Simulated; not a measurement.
# Zr2Pd6Si6, PBE: a self-consistent calculation at fixed positions

Program: an electronic-structure code (development build), plane waves with its own PAW datasets. The cell is strained, with displaced atoms. It was generated, and needn't be a real material.

## Input

Lengths are in Å, energies in eV and positions fractional. Keys for the starting density, mixing and convergence are left out.

```yaml
crystal:
  lattice:
    - [3.859229, -0.009134, 0.006444]
    - [1.948243, -7.933255, -0.033047]
    - [-0.011897, -0.032834, -7.118642]
  atoms:
    - { symbol: Zr, position: [0.01726, 0.972398, 0.753389] }
    - { symbol: Zr, position: [0.986197, 0.046286, 0.247461] }
    - { symbol: Pd, position: [0.168852, 0.658539, 0.443147] }
    - { symbol: Pd, position: [0.831498, 0.345262, 0.948175] }
    - { symbol: Pd, position: [0.850129, 0.347421, 0.557246] }
    - { symbol: Pd, position: [0.193551, 0.644425, 0.049556] }
    - { symbol: Pd, position: [0.683296, 0.683684, 0.757321] }
    - { symbol: Pd, position: [0.349806, 0.323709, 0.253971] }
    - { symbol: Si, position: [0.458915, 0.143765, 0.984788] }
    - { symbol: Si, position: [0.585265, 0.845766, 0.461245] }
    - { symbol: Si, position: [0.546781, 0.851526, 0.042464] }
    - { symbol: Si, position: [0.442345, 0.138329, 0.531159] }
    - { symbol: Si, position: [0.271274, 0.458192, 0.749841] }
    - { symbol: Si, position: [0.738929, 0.519716, 0.257428] }
kpoints:
  mp_grid: { grid: [5, 3, 3], shift: [0.5, 0.5, 0.5] }
magnetization:
  spin_polarized: false
scf:
  occupations: { method: gaussian, width: 0.2077 }
  lower_state_search: "off"
hamiltonian:
  pseudopotentials: { kind: paw }
  xc: pbe
basis:
  ecutwfc: 420
```

## Result

- Free energy: -54029.5169 eV per cell, -3859.2512 eV per atom (its zero depends on the PAW datasets)
- Energy extrapolated to zero smearing: -54029.4731 eV per cell
- Valence electrons: 156
- k-points at the start of the run: 23
- Spin: not polarised

Electrons near each atom are the smooth valence density's integral over a sphere (radii in Å: Zr 1.40, Pd 1.40, Si 1.40). The spheres may overlap, only waves up to 11 Å⁻¹ are summed, and the values aren't ionic charges.

| Atom | Electrons |
|---|---|
| Zr 1 | 9.99 |
| Zr 2 | 10.07 |
| Pd 3 | 17.47 |
| Pd 4 | 17.49 |
| Pd 5 | 17.50 |
| Pd 6 | 17.45 |
| Pd 7 | 17.50 |
| Pd 8 | 17.64 |
| Si 9 | 3.73 |
| Si 10 | 3.64 |
| Si 11 | 3.61 |
| Si 12 | 3.64 |
| Si 13 | 3.46 |
| Si 14 | 3.55 |

Long-wave Fourier components of the smooth valence density, as its integral over the cell times exp(-iG·r), in electrons:

| h k l | d, Å | Re | Im |
|---|---|---|---|
| 0 1 0 | 7.928 | -30.6 | -1.37 |
| 0 0 1 | 7.118 | 1.06 | -0.42 |
| 0 1 1 | 5.321 | -13.5 | 0.62 |
| 0 1 -1 | 5.273 | 12.0 | -0.62 |
| 0 2 0 | 3.964 | -21.2 | -0.67 |
| 1 1 0 | 3.754 | 16.8 | -0.39 |
| 1 0 0 | 3.746 | 20.2 | -0.16 |
| 0 0 2 | 3.559 | 3.32 | 1.94 |
| 0 2 1 | 3.477 | -0.70 | -2.00 |
| 0 2 -1 | 3.450 | 3.82 | -1.08 |
| 1 0 -1 | 3.322 | 29.1 | -3.03 |
| 1 1 -1 | 3.322 | -27.8 | 2.76 |
| 1 1 1 | 3.319 | 32.8 | -3.72 |
| 1 0 1 | 3.307 | -34.4 | 3.94 |

This state isn't known to be the ground state.
